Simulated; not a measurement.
# Zn3NAg, r2SCAN: a self-consistent calculation at fixed positions

Program: an electronic-structure code (development build), plane waves with its own PAW datasets. The cell is a crystal's, with a point defect. It was generated, and needn't be a real material.

## Input

Lengths are in Å, energies in eV and positions fractional. Keys for the starting density, mixing and convergence are left out.

```yaml
crystal:
  lattice:
    - [4.019952, -0.004374, -0.000895]
    - [-0.004374, 4.013425, 0.004006]
    - [-0.000895, 0.004006, 4.022]
  atoms:
    - { symbol: Zn, position: [0.996148, 0.970099, 0.993376] }
    - { symbol: "N", position: [0.477297, 0.501922, 0.490448] }
    - { symbol: Zn, position: [0.993247, 0.502422, 0.490894] }
    - { symbol: Zn, position: [0.513887, 0.957208, 0.550724] }
    - { symbol: Ag, position: [0.454308, 0.495127, 0.977467] }
kpoints:
  mp_grid: { grid: [5, 5, 5], shift: [0.5, 0.0, 0.0] }
magnetization:
  spin_polarized: false
scf:
  occupations: { method: gaussian, width: 0.1804 }
  lower_state_search: "off"
hamiltonian:
  pseudopotentials: { kind: paw }
  xc: r2scan
basis:
  ecutwfc: 500
```

## Result

- Free energy: -17962.4393 eV per cell, -3592.4879 eV per atom (its zero depends on the PAW datasets)
- Energy extrapolated to zero smearing: -17962.4306 eV per cell
- Valence electrons: 60
- k-points at the start of the run: 63
- Spin: not polarised

Electrons near each atom are the smooth valence density's integral over a sphere (radii in Å: Zn 1.40, N 1.02, Ag 1.40). The spheres may overlap, only waves up to 11 Å⁻¹ are summed, and the values aren't ionic charges.

| Atom | Electrons |
|---|---|
| Zn 1 | 11.28 |
| N 2 | 5.12 |
| Zn 3 | 11.59 |
| Zn 4 | 11.74 |
| Ag 5 | 18.59 |

Long-wave Fourier components of the smooth valence density, as its integral over the cell times exp(-iG·r), in electrons:

| h k l | d, Å | Re | Im |
|---|---|---|---|
| 0 0 1 | 4.022 | 1.64 | 4.75 |
| 1 0 0 | 4.020 | -8.57 | -3.30 |
| 0 1 0 | 4.013 | -9.74 | 4.12 |
| 1 0 -1 | 2.844 | -0.79 | 0.36 |
| 0 1 1 | 2.844 | -0.71 | 0.72 |
| 1 -1 0 | 2.843 | 7.21 | 4.65 |
| 1 0 1 | 2.843 | -0.31 | -7.92 |
| 0 1 -1 | 2.838 | 0.66 | -2.87 |
| 1 1 0 | 2.837 | 6.52 | 4.26 |
| 1 -1 -1 | 2.324 | 28.7 | -0.82 |
| 1 -1 1 | 2.320 | 26.4 | -1.22 |
| 1 1 1 | 2.320 | 27.5 | 5.35 |
| 1 1 -1 | 2.317 | 27.7 | 6.01 |
| 0 0 2 | 2.011 | 28.2 | 0.10 |

This state isn't known to be the ground state.
